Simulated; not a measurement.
# P2K2, HSE06: a self-consistent calculation at fixed positions

Program: an electronic-structure code (development build), plane waves with its own PAW datasets. The cell is a known structure type with other elements put in, then strained and with its atoms displaced. It was generated, and needn't be a real material.

## Input

Lengths are in Å, energies in eV and positions fractional. Keys for the starting density, mixing and convergence are left out.

```yaml
crystal:
  lattice:
    - [3.98148, 2.505889, 0.050079]
    - [3.966052, -2.480449, 0.057223]
    - [1.009159, -2.477608, -8.08067]
  atoms:
    - { symbol: P, position: [0.255612, 0.500003, 0.755515] }
    - { symbol: P, position: [0.746963, 0.517046, 0.249239] }
    - { symbol: K, position: [0.985686, 0.000887, 0.994256] }
    - { symbol: K, position: [0.496517, 0.00571, 0.509675] }
kpoints:
  mp_grid: { grid: [3, 3, 1], shift: [0, 0, 0] }
magnetization:
  spin_polarized: false
scf:
  occupations: { method: fermi_dirac }
hamiltonian:
  pseudopotentials: { kind: paw }
  xc: hse06
basis:
  ecutwfc: 420
```

## Result

The hybrid ran on the mesh above. Its free energy and density were then corrected to a 4×5×3 mesh, by adding the change that a PBE run showed between the two meshes.

- Free energy: -4585.5462 eV per cell, -1146.3865 eV per atom (its zero depends on the PAW datasets)
- Valence electrons: 28
- k-points at the start of the run: 5
- Spin: not polarised

Electrons near each atom are the smooth valence density's integral over a sphere (radii in Å: P 1.39, K 1.40). The spheres may overlap, only waves up to 11 Å⁻¹ are summed, and the values aren't ionic charges.

| Atom | Electrons |
|---|---|
| P 1 | 3.91 |
| P 2 | 3.88 |
| K 3 | 7.83 |
| K 4 | 7.82 |

Long-wave Fourier components of the smooth valence density, as its integral over the cell times exp(-iG·r), in electrons:

| h k l | d, Å | Re | Im |
|---|---|---|---|
| 0 0 1 | 8.097 | 0.19 | 0.79 |
| 1 0 0 | 4.154 | -0.18 | 0.43 |
| 0 1 1 | 4.128 | 0.23 | 0.79 |
| 0 0 2 | 4.049 | 6.79 | -0.14 |
| 1 0 -1 | 4.030 | 6.86 | 0.81 |
| 0 1 0 | 4.015 | 6.94 | 0.04 |
| 1 1 0 | 3.949 | -0.17 | 0.64 |
| 1 1 1 | 3.716 | 6.70 | 0.67 |
| 1 0 1 | 3.434 | 15.5 | 0.39 |
| 0 1 2 | 3.413 | 15.5 | -0.87 |
| 1 1 -1 | 3.403 | 15.5 | 0.33 |
| 1 0 -2 | 3.232 | 0.01 | -0.67 |
| 0 1 -1 | 3.230 | -0.27 | -0.33 |
| 1 1 2 | 2.999 | -0.06 | 1.45 |

This state isn't known to be the ground state.
